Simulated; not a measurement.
# K4HgP2, a composed functional: a self-consistent calculation at fixed positions

Program: an electronic-structure code (development build), plane waves with its own PAW datasets. The cell is disordered. It was generated, and needn't be a real material.

## Input

Lengths are in Å, energies in eV and positions fractional. Keys for the starting density, mixing and convergence are left out.

```yaml
crystal:
  lattice:
    - [6.011143, -1.657589, 0.507464]
    - [0.195717, 6.641113, -0.165878]
    - [0.568822, 0.537304, 6.449232]
  atoms:
    - { symbol: K, position: [0.767298, 0.057875, 0.624483] }
    - { symbol: K, position: [0.650422, 0.789939, 0.157813] }
    - { symbol: Hg, position: [0.143309, 0.777649, 0.37752] }
    - { symbol: P, position: [0.250289, 0.356674, 0.889762] }
    - { symbol: P, position: [0.905031, 0.423557, 0.260258] }
    - { symbol: K, position: [0.347398, 0.278495, 0.407899] }
    - { symbol: K, position: [0.191295, 0.814971, 0.86423] }
kpoints:
  mp_grid: { grid: [3, 3, 3], shift: [0.0, 0.0, 0.0] }
magnetization:
  spin_polarized: false
scf:
  occupations: { method: fermi_dirac }
  lower_state_search: "off"
hamiltonian:
  pseudopotentials: { kind: paw }
  xc: { exchange: r2scan, correlation: pbesol }
basis:
  ecutwfc: 500
```

## Result

- Free energy: -21548.1798 eV per cell, -3078.3114 eV per atom (its zero depends on the PAW datasets)
- Energy extrapolated to zero smearing: -21548.1467 eV per cell
- Valence electrons: 66
- k-points at the start of the run: 14
- Spin: not polarised

Electrons near each atom are the smooth valence density's integral over a sphere (radii in Å: K 1.40, Hg 1.40, P 1.39). The spheres may overlap, only waves up to 11 Å⁻¹ are summed, and the values aren't ionic charges.

| Atom | Electrons |
|---|---|
| K 1 | 7.83 |
| K 2 | 7.83 |
| Hg 3 | 18.61 |
| P 4 | 4.04 |
| P 5 | 4.18 |
| K 6 | 7.86 |
| K 7 | 7.86 |

Long-wave Fourier components of the smooth valence density, as its integral over the cell times exp(-iG·r), in electrons:

| h k l | d, Å | Re | Im |
|---|---|---|---|
| 0 1 0 | 6.423 | 7.15 | 16.2 |
| 0 0 1 | 6.399 | -12.4 | -13.5 |
| 1 0 0 | 5.995 | 9.26 | -15.5 |
| 1 -1 0 | 5.059 | -7.87 | -6.62 |
| 1 0 1 | 4.779 | -8.46 | 3.12 |
| 0 1 1 | 4.774 | 5.74 | 6.63 |
| 0 1 -1 | 4.326 | -14.0 | -3.72 |
| 1 -1 1 | 4.088 | -3.02 | 7.81 |
| 1 0 -1 | 4.059 | -1.95 | 6.93 |
| 1 1 0 | 3.921 | 8.73 | 13.4 |
| 1 -1 -1 | 3.859 | 12.7 | 6.43 |
| 1 1 1 | 3.622 | -9.38 | -7.65 |
| 0 2 0 | 3.212 | -20.9 | 12.8 |
| 0 0 2 | 3.199 | -1.91 | 15.5 |

This state isn't known to be the ground state.
